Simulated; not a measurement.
# Ir4C2, PBEsol: a self-consistent calculation at fixed positions

Program: an electronic-structure code (development build), plane waves with its own PAW datasets. The cell is a known structure type with other elements put in, at an estimated volume. It was generated, and needn't be a real material.

## Input

Lengths are in Å, energies in eV and positions fractional. Keys for the starting density, mixing and convergence are left out.

```yaml
crystal:
  lattice:
    - [0.0, 3.21699823, 3.21699823]
    - [3.21699823, 0.0, 3.21699823]
    - [3.21699823, 3.21699823, 0.0]
  atoms:
    - { symbol: Ir, position: [0.625, 0.625, 0.625] }
    - { symbol: Ir, position: [0.125, 0.625, 0.625] }
    - { symbol: Ir, position: [0.625, 0.625, 0.125] }
    - { symbol: Ir, position: [0.625, 0.125, 0.625] }
    - { symbol: C, position: [0.0, 0.0, 0.0] }
    - { symbol: C, position: [0.25, 0.25, 0.25] }
kpoints:
  mp_grid: { grid: [5, 5, 5], shift: [0.0, 0.0, 0.0] }
magnetization:
  spin_polarized: false
scf:
  occupations: { method: cold, width: 0.012 }
  lower_state_search: "off"
hamiltonian:
  pseudopotentials: { kind: paw }
  xc: pbesol
basis:
  ecutwfc: 420
```

## Result

- Free energy: -47665.3319 eV per cell, -7944.2220 eV per atom (its zero depends on the PAW datasets)
- Energy extrapolated to zero smearing: -47665.3317 eV per cell
- Valence electrons: 76
- k-points at the start of the run: 10
- Spin: not polarised

Electrons near each atom are the smooth valence density's integral over a sphere (radii in Å: Ir 1.40, C 1.06). The spheres may overlap, only waves up to 11 Å⁻¹ are summed, and the values aren't ionic charges.

| Atom | Electrons |
|---|---|
| Ir 1 | 17.64 |
| Ir 2 | 17.64 |
| Ir 3 | 17.64 |
| Ir 4 | 17.64 |
| C 5 | 3.22 |
| C 6 | 3.22 |

Long-wave Fourier components of the smooth valence density, as its integral over the cell times exp(-iG·r), in electrons:

| h k l | d, Å | Re | Im |
|---|---|---|---|
| 0 0 1 | 3.715 | -14.0 | 14.0 |
| 0 1 0 | 3.715 | -14.0 | 14.0 |
| 1 0 0 | 3.715 | -14.0 | 14.0 |
| 1 1 1 | 3.715 | -14.0 | -14.0 |
| 0 1 -1 | 2.275 | 2.83 | 0.00 |
| 1 0 -1 | 2.275 | 2.83 | 0.00 |
| 1 1 2 | 2.275 | 2.83 | 0.00 |
| 1 2 1 | 2.275 | 2.83 | 0.00 |
| 1 -1 0 | 2.275 | 2.83 | 0.00 |
| 2 1 1 | 2.275 | 2.83 | 0.00 |
| 0 1 2 | 1.940 | 8.59 | 8.59 |
| 0 2 1 | 1.940 | 8.59 | 8.59 |
| 1 0 2 | 1.940 | 8.59 | 8.59 |
| 1 1 -1 | 1.940 | 8.59 | -8.59 |

This state isn't known to be the ground state.
